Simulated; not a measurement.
# Pd5Sr, PBE: a self-consistent calculation at fixed positions

Program: an electronic-structure code (development build), plane waves with its own PAW datasets. The cell is strained, with displaced atoms. It was generated, and needn't be a real material.

## Input

Lengths are in Å, energies in eV and positions fractional. Keys for the starting density, mixing and convergence are left out.

```yaml
crystal:
  lattice:
    - [2.701977, 4.731913, -0.02035]
    - [-2.685711, 4.722522, -0.002328]
    - [-0.014704, -0.010683, 4.40406]
  atoms:
    - { symbol: Pd, position: [0.351877, 0.333742, 0.996878] }
    - { symbol: Pd, position: [0.65489, 0.668086, 0.018946] }
    - { symbol: Pd, position: [0.483119, 0.525771, 0.504595] }
    - { symbol: Pd, position: [0.494124, 0.016233, 0.524614] }
    - { symbol: Pd, position: [0.992582, 0.510728, 0.475482] }
    - { symbol: Sr, position: [0.015108, 0.983155, 0.977455] }
kpoints:
  mp_grid: { grid: [4, 4, 4], shift: [0.0, 0.0, 0.5] }
magnetization:
  spin_polarized: false
scf:
  occupations: { method: fermi_dirac }
  lower_state_search: "off"
hamiltonian:
  pseudopotentials: { kind: paw }
  xc: pbe
basis:
  ecutwfc: 420
```

## Result

- Free energy: -38410.4600 eV per cell, -6401.7433 eV per atom (its zero depends on the PAW datasets)
- Energy extrapolated to zero smearing: -38410.3583 eV per cell
- Valence electrons: 100
- k-points at the start of the run: 32
- Spin: not polarised

Electrons near each atom are the smooth valence density's integral over a sphere (radii in Å: Pd 1.40, Sr 1.40). The spheres may overlap, only waves up to 11 Å⁻¹ are summed, and the values aren't ionic charges.

| Atom | Electrons |
|---|---|
| Pd 1 | 17.33 |
| Pd 2 | 17.34 |
| Pd 3 | 17.36 |
| Pd 4 | 17.35 |
| Pd 5 | 17.32 |
| Sr 6 | 8.07 |

Long-wave Fourier components of the smooth valence density, as its integral over the cell times exp(-iG·r), in electrons:

| h k l | d, Å | Re | Im |
|---|---|---|---|
| 1 1 0 | 4.727 | -20.5 | 0.87 |
| 1 0 0 | 4.688 | -25.3 | -1.73 |
| 0 1 0 | 4.674 | -22.7 | 2.71 |
| 0 0 1 | 4.404 | -7.69 | -0.07 |
| 1 1 -1 | 3.230 | 8.33 | -1.56 |
| 1 0 -1 | 3.223 | 1.26 | 3.68 |
| 1 1 1 | 3.215 | 5.09 | 1.66 |
| 0 1 1 | 3.211 | 6.54 | 3.67 |
| 0 1 -1 | 3.200 | 3.19 | -5.73 |
| 1 0 1 | 3.197 | 4.55 | -1.79 |
| 2 1 0 | 2.724 | 14.2 | -2.46 |
| 1 2 0 | 2.716 | 14.9 | 2.92 |
| 1 -1 0 | 2.694 | 14.0 | -1.00 |
| 2 2 0 | 2.364 | 18.8 | -1.89 |

This state isn't known to be the ground state.
